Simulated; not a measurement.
# Li2As2S6, a composed functional: a self-consistent calculation at fixed positions

Program: an electronic-structure code (development build), plane waves with its own PAW datasets. The cell is a crystal's, with a point defect. It was generated, and needn't be a real material.

## Input

Lengths are in Å, energies in eV and positions fractional. Keys for the starting density, mixing and convergence are left out.

```yaml
crystal:
  lattice:
    - [5.716646, 3.598781, 0.05367]
    - [5.64147, -3.479525, -0.020197]
    - [3.862623, -0.015227, -5.415719]
  atoms:
    - { symbol: Li, position: [0.249299, 0.743947, 0.970694] }
    - { symbol: As, position: [0.759814, 0.235558, 0.998285] }
    - { symbol: Li, position: [0.143781, 0.144458, 0.438753] }
    - { symbol: As, position: [0.854834, 0.831163, 0.592852] }
    - { symbol: S, position: [0.766321, 0.213163, 0.514698] }
    - { symbol: S, position: [0.225094, 0.777467, 0.500214] }
    - { symbol: S, position: [0.200165, 0.18139, 0.66089] }
    - { symbol: S, position: [0.81281, 0.798456, 0.317392] }
    - { symbol: S, position: [0.322413, 0.339862, 0.056457] }
    - { symbol: S, position: [0.676339, 0.693343, 0.926478] }
kpoints:
  mp_grid: { grid: [3, 3, 4], shift: [0.0, 0.0, 0.0] }
magnetization:
  spin_polarized: false
scf:
  occupations: { method: fermi_dirac, width: 0.0107 }
  lower_state_search: "off"
hamiltonian:
  pseudopotentials: { kind: paw }
  xc: { exchange: r2scan, correlation: pbesol }
basis:
  ecutwfc: 500
```

## Result

- Free energy: -15601.1945 eV per cell, -1560.1194 eV per atom (its zero depends on the PAW datasets)
- Energy extrapolated to zero smearing: -15601.1925 eV per cell
- Valence electrons: 72
- k-points at the start of the run: 19
- Spin: not polarised

Electrons near each atom are the smooth valence density's integral over a sphere (radii in Å: Li 1.40, As 1.40, S 1.32). The spheres may overlap, only waves up to 11 Å⁻¹ are summed, and the values aren't ionic charges.

| Atom | Electrons |
|---|---|
| Li 1 | 2.68 |
| As 2 | 13.48 |
| Li 3 | 4.40 |
| As 4 | 15.17 |
| S 5 | 5.32 |
| S 6 | 5.32 |
| S 7 | 5.17 |
| S 8 | 5.41 |
| S 9 | 5.13 |
| S 10 | 5.73 |

Long-wave Fourier components of the smooth valence density, as its integral over the cell times exp(-iG·r), in electrons:

| h k l | d, Å | Re | Im |
|---|---|---|---|
| 1 0 0 | 5.704 | 10.6 | 18.4 |
| 0 1 0 | 5.546 | 10.0 | -0.58 |
| 0 0 1 | 5.426 | -3.07 | 7.36 |
| 1 1 1 | 5.380 | 9.48 | -8.26 |
| 0 1 1 | 4.857 | -14.7 | -13.5 |
| 1 0 1 | 4.836 | -15.1 | 7.02 |
| 1 1 0 | 4.632 | 6.01 | 10.3 |
| 1 -1 0 | 3.538 | 7.09 | 0.17 |
| 1 0 -1 | 3.397 | -8.12 | 0.74 |
| 2 1 1 | 3.368 | 14.7 | 1.95 |
| 1 1 2 | 3.326 | 26.9 | 6.66 |
| 0 1 -1 | 3.323 | -6.56 | -17.1 |
| 1 2 1 | 3.308 | 14.8 | -14.7 |
| 1 -1 -1 | 2.992 | -15.0 | -0.80 |

This state isn't known to be the ground state.
